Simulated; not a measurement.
# RbO2Fe3, PBE with spin-orbit coupling: a self-consistent calculation at fixed positions

Program: an electronic-structure code (development build), plane waves with its own PAW datasets. The cell is a known structure type with other elements put in, at an estimated volume. It was generated, and needn't be a real material.

## Input

Lengths are in Å, energies in eV and positions fractional. Keys for the starting density, mixing and convergence are left out.

```yaml
crystal:
  lattice:
    - [2.58517979, 4.47765981, 0.0]
    - [-2.58517979, 4.47765981, 0.0]
    - [0.0, 0.0, 5.35944814]
  atoms:
    - { symbol: Rb, position: [0.0, 0.0, 0.5] }
    - { symbol: O, position: [0.3333, 0.3334, 0.19] }
    - { symbol: O, position: [0.6667, 0.6666, 0.81] }
    - { symbol: Fe, position: [0.5, 0.0, 0.0], spin: 4, spin_axis: [0.5, 0.86603, 0.0] }
    - { symbol: Fe, position: [0.5, 0.5, 0.0], spin: 4, spin_axis: [0.5, 0.86603, 0.0] }
    - { symbol: Fe, position: [0.0, 0.5, 0.0], spin: 4, spin_axis: [0.5, 0.86603, 0.0] }
kpoints:
  mp_grid: { grid: [4, 4, 4], shift: [0.0, 0.0, 0.0] }
magnetization:
  noncollinear: true
  spin_orbit: true
scf:
  occupations: { method: fermi_dirac }
hamiltonian:
  pseudopotentials: { kind: paw_fr }
  xc: pbe
basis:
  ecutwfc: 420
```

## Result

The moments were held by a constraint that the input above leaves out: spin_locking {"lock_directions": true}.

- Free energy: -17842.9321 eV per cell, -2973.8220 eV per atom (its zero depends on the PAW datasets)
- Energy extrapolated to zero smearing: -17842.8364 eV per cell
- Valence electrons: 69
- k-points at the start of the run: 36
- Spin: spinor wavefunctions
- Total spin moment of the cell: about (4.0, 7.0, 0.0) μB

Electrons near each atom are the smooth valence density's integral over a sphere (radii in Å: Rb 1.40, O 0.95, Fe 1.40). The spheres may overlap, only waves up to 11 Å⁻¹ are summed, and the values aren't ionic charges. The spin moments are the program's own, under a smooth weight round each atom that overlaps its neighbours', so an atom can show some of a neighbour's spin and they needn't add up to the total.

| Atom | Electrons | Spin moment (x, y, z), μB |
|---|---|---|
| Rb 1 | 7.46 | -0.01, -0.01, 0.00 |
| O 2 | 5.80 | 0.35, 0.61, 0.00 |
| O 3 | 5.80 | 0.35, 0.61, 0.00 |
| Fe 4 | 16.27 | 1.24, 2.15, 0.00 |
| Fe 5 | 16.27 | 1.24, 2.15, 0.00 |
| Fe 6 | 16.27 | 1.24, 2.15, 0.00 |

Long-wave Fourier components of the smooth valence density, as its integral over the cell times exp(-iG·r), in electrons:

| h k l | d, Å | Re | Im |
|---|---|---|---|
| 0 0 1 | 5.359 | 39.8 | 0.00 |
| 0 1 0 | 4.478 | -12.7 | 0.00 |
| 1 0 0 | 4.478 | -12.7 | 0.00 |
| 1 1 0 | 4.478 | -12.7 | 0.00 |
| 0 1 1 | 3.436 | -26.3 | 0.00 |
| 0 1 -1 | 3.436 | -11.1 | 0.00 |
| 1 0 1 | 3.436 | -26.3 | 0.00 |
| 1 0 -1 | 3.436 | -11.1 | 0.00 |
| 1 1 1 | 3.436 | -11.1 | 0.00 |
| 1 1 -1 | 3.436 | -26.3 | 0.00 |
| 0 0 2 | 2.680 | 29.6 | 0.00 |
| 1 -1 0 | 2.585 | 1.00 | 0.00 |
| 1 2 0 | 2.585 | 1.00 | 0.00 |
| 2 1 0 | 2.585 | 1.00 | 0.00 |
